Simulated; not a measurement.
# Sr2Ge2O6, a composed functional: a self-consistent calculation at fixed positions

Program: an electronic-structure code (development build), plane waves with its own PAW datasets. The cell is strained, with displaced atoms. It was generated, and needn't be a real material.

## Input

Lengths are in Å, energies in eV and positions fractional. Keys for the starting density, mixing and convergence are left out.

```yaml
crystal:
  lattice:
    - [3.804454, 0.055519, -3.693131]
    - [0.06828, 3.855172, 0.012761]
    - [3.92795, 0.081041, 3.816627]
  atoms:
    - { symbol: Sr, position: [0.999817, 0.017328, 0.98706] }
    - { symbol: Sr, position: [0.490216, 0.991276, 0.502745] }
    - { symbol: Ge, position: [0.983361, 0.51676, 0.529699] }
    - { symbol: Ge, position: [0.500927, 0.480842, 0.989873] }
    - { symbol: O, position: [0.248466, 0.511722, 0.764183] }
    - { symbol: O, position: [0.734328, 0.466046, 0.246403] }
    - { symbol: O, position: [0.992294, 0.030868, 0.521191] }
    - { symbol: O, position: [0.483659, 0.033582, 0.964235] }
    - { symbol: O, position: [0.248685, 0.509996, 0.246222] }
    - { symbol: O, position: [0.747696, 0.486428, 0.762056] }
kpoints:
  mp_grid: { grid: [4, 5, 4], shift: [0.5, 0.0, 0.5] }
magnetization:
  spin_polarized: false
scf:
  occupations: { method: fermi_dirac }
  lower_state_search: "off"
hamiltonian:
  pseudopotentials: { kind: paw }
  xc: { exchange: { slater: 0.76, rpbe: 0.24 }, correlation: lyp }
basis:
  ecutwfc: 420
```

## Result

- Free energy: -18618.3978 eV per cell, -1861.8398 eV per atom (its zero depends on the PAW datasets)
- Energy extrapolated to zero smearing: -18618.3953 eV per cell
- Valence electrons: 84
- k-points at the start of the run: 40
- Spin: not polarised

Electrons near each atom are the smooth valence density's integral over a sphere (radii in Å: Sr 1.40, Ge 1.40, O 0.95). The spheres may overlap, only waves up to 11 Å⁻¹ are summed, and the values aren't ionic charges.

| Atom | Electrons |
|---|---|
| Sr 1 | 8.16 |
| Sr 2 | 8.12 |
| Ge 3 | 14.18 |
| Ge 4 | 14.89 |
| O 5 | 5.77 |
| O 6 | 5.68 |
| O 7 | 5.72 |
| O 8 | 5.79 |
| O 9 | 5.68 |
| O 10 | 5.87 |

Long-wave Fourier components of the smooth valence density, as its integral over the cell times exp(-iG·r), in electrons:

| h k l | d, Å | Re | Im |
|---|---|---|---|
| 0 0 1 | 5.473 | 1.29 | 5.62 |
| 1 0 0 | 5.299 | -0.57 | 0.48 |
| 1 0 1 | 3.863 | -19.2 | 0.17 |
| 0 1 0 | 3.853 | -19.4 | -3.39 |
| 1 0 -1 | 3.753 | -18.8 | -3.11 |
| 0 1 1 | 3.195 | -1.61 | -3.39 |
| 1 1 0 | 3.147 | 2.37 | 0.10 |
| 0 1 -1 | 3.108 | -0.83 | -2.72 |
| 1 -1 0 | 3.087 | -1.40 | -3.02 |
| 1 1 1 | 2.777 | 18.1 | 0.12 |
| 0 0 2 | 2.736 | 16.5 | 0.10 |
| 1 -1 -1 | 2.697 | 16.8 | -0.02 |
| 1 -1 1 | 2.681 | 17.9 | -2.06 |
| 1 1 -1 | 2.681 | 17.3 | 4.20 |

This state isn't known to be the ground state.
